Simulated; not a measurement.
# CuO6TeBa2, r2SCAN: a self-consistent calculation at fixed positions

Program: an electronic-structure code (development build), plane waves with its own PAW datasets. The cell is a slab in vacuum. It was generated, and needn't be a real material.

## Input

Lengths are in Å, energies in eV and positions fractional. Keys for the starting density, mixing and convergence are left out.

```yaml
crystal:
  lattice:
    - [5.941614, 0.0, 0.0]
    - [2.596435, 5.0156, 0.0]
    - [0.0, 0.0, 20.90143873]
  atoms:
    - { symbol: Cu, position: [0.637936, 0.748113, 0.59332943] }
    - { symbol: O, position: [0.222846, 0.215896, 0.42823432] }
    - { symbol: O, position: [0.520114, 0.073673, 0.5461404] }
    - { symbol: O, position: [0.461125, 0.577523, 0.52278612] }
    - { symbol: O, position: [0.173694, 0.727789, 0.40667057] }
    - { symbol: Te, position: [0.345133, 0.374325, 0.48092048] }
    - { symbol: O, position: [0.664117, 0.218974, 0.43537152] }
    - { symbol: O, position: [0.978211, 0.580389, 0.53059249] }
    - { symbol: Ba, position: [0.665397, 0.723129, 0.42929999] }
    - { symbol: Ba, position: [0.974168, 0.076956, 0.53492336] }
kpoints:
  mp_grid: { grid: [4, 4, 1], shift: [0.5, 0.0, 0.0] }
magnetization:
  spin_polarized: false
scf:
  occupations: { method: fermi_dirac }
  lower_state_search: "off"
hamiltonian:
  pseudopotentials: { kind: paw }
  xc: r2scan
efield:
  axis: 3
  dipole_correction: true
basis:
  ecutwfc: 500
```

## Result

- Free energy: -28963.9598 eV per cell, -2896.3960 eV per atom (its zero depends on the PAW datasets)
- Energy extrapolated to zero smearing: -28963.8449 eV per cell
- Valence electrons: 91
- k-points at the start of the run: 8
- Spin: not polarised

Electrons near each atom are the smooth valence density's integral over a sphere (radii in Å: Cu 1.40, O 0.95, Te 1.40, Ba 1.40). The spheres may overlap, only waves up to 11 Å⁻¹ are summed, and the values aren't ionic charges.

| Atom | Electrons |
|---|---|
| Cu 1 | 18.31 |
| O 2 | 5.76 |
| O 3 | 5.69 |
| O 4 | 5.80 |
| O 5 | 5.38 |
| Te 6 | 15.20 |
| O 7 | 5.70 |
| O 8 | 5.60 |
| Ba 9 | 7.35 |
| Ba 10 | 7.35 |

Long-wave Fourier components of the smooth valence density, as its integral over the cell times exp(-iG·r), in electrons:

| h k l | d, Å | Re | Im |
|---|---|---|---|
| 0 0 1 | 20.901 | -83.0 | 1.81 |
| 0 0 2 | 10.451 | 61.8 | -2.95 |
| 0 0 3 | 6.967 | -33.9 | 3.05 |
| 1 0 0 | 5.277 | -19.8 | 3.71 |
| 0 0 4 | 5.225 | 7.63 | -2.15 |
| 1 0 1 | 5.116 | 8.14 | -6.54 |
| 1 0 -1 | 5.116 | 27.4 | 2.51 |
| 0 1 0 | 5.016 | -7.68 | 8.78 |
| 1 1 0 | 4.943 | -14.9 | 3.74 |
| 0 1 1 | 4.877 | -1.07 | -3.79 |
| 0 1 -1 | 4.877 | 16.5 | -7.41 |
| 1 1 1 | 4.810 | 20.2 | -12.1 |
| 1 1 -1 | 4.810 | 5.21 | 1.92 |
| 1 0 2 | 4.710 | 3.70 | 4.53 |

This state isn't known to be the ground state.
